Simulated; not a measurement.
# F6CuSn, PBE with spin-orbit coupling: a self-consistent calculation at fixed positions

Program: an electronic-structure code (development build), plane waves with its own PAW datasets. The cell is strained, with displaced atoms. It was generated, and needn't be a real material.

## Input

Lengths are in Å, energies in eV and positions fractional. Keys for the starting density, mixing and convergence are left out.

```yaml
crystal:
  lattice:
    - [2.475467, 4.441453, 0.105704]
    - [-2.622565, 4.52638, 0.003942]
    - [-2.482151, 1.593945, 4.515298]
  atoms:
    - { symbol: F, position: [0.440757, 0.553743, 0.24372] }
    - { symbol: F, position: [0.014135, 0.174463, 0.245105] }
    - { symbol: F, position: [0.824837, 0.754575, 0.263675] }
    - { symbol: F, position: [0.574565, 0.452866, 0.742218] }
    - { symbol: F, position: [0.97637, 0.829855, 0.743611] }
    - { symbol: F, position: [0.180812, 0.244359, 0.73921] }
    - { symbol: Cu, position: [0.508409, 0.990256, 0.492267] }
    - { symbol: Sn, position: [0.004756, 0.006572, 0.991834] }
kpoints:
  mp_grid: { grid: [4, 5, 4], shift: [0.5, 0.5, 0.5] }
magnetization:
  noncollinear: true
  spin_orbit: true
scf:
  occupations: { method: fermi_dirac }
hamiltonian:
  pseudopotentials: { kind: paw_fr }
  xc: pbe
basis:
  ecutwfc: 420
```

## Result

- Free energy: -17499.9082 eV per cell, -2187.4885 eV per atom (its zero depends on the PAW datasets)
- Energy extrapolated to zero smearing: -17499.7925 eV per cell
- Valence electrons: 75
- k-points at the start of the run: 40
- Spin: spinor wavefunctions, with every site's spin moment under 0.01 μB

Electrons near each atom are the smooth valence density's integral over a sphere (radii in Å: F 0.96, Cu 1.40, Sn 1.40). The spheres may overlap, only waves up to 11 Å⁻¹ are summed, and the values aren't ionic charges.

| Atom | Electrons |
|---|---|
| F 1 | 6.65 |
| F 2 | 6.69 |
| F 3 | 6.69 |
| F 4 | 6.67 |
| F 5 | 6.67 |
| F 6 | 6.73 |
| Cu 7 | 17.66 |
| Sn 8 | 12.93 |

Long-wave Fourier components of the smooth valence density, as its integral over the cell times exp(-iG·r), in electrons:

| h k l | d, Å | Re | Im |
|---|---|---|---|
| 0 0 1 | 4.544 | -7.12 | -0.26 |
| 0 1 1 | 4.239 | -0.72 | -1.89 |
| 1 1 0 | 4.225 | -0.26 | -1.47 |
| 1 0 0 | 4.215 | 0.36 | 1.37 |
| 0 1 0 | 3.792 | 19.5 | 0.74 |
| 1 1 1 | 3.789 | 21.2 | -0.08 |
| 1 0 -1 | 3.599 | 19.5 | -2.66 |
| 1 0 1 | 2.750 | 24.8 | -0.21 |
| 0 1 2 | 2.686 | 23.8 | 3.04 |
| 1 1 -1 | 2.680 | 25.2 | -1.48 |
| 1 2 1 | 2.616 | 6.82 | 0.93 |
| 1 -1 -1 | 2.546 | 8.68 | -2.07 |
| 2 1 0 | 2.539 | 6.26 | 0.06 |
| 1 1 2 | 2.356 | -11.3 | -1.85 |

A later search on this cell and these settings reached a state 16 meV per atom lower, so the state above isn't the ground state.
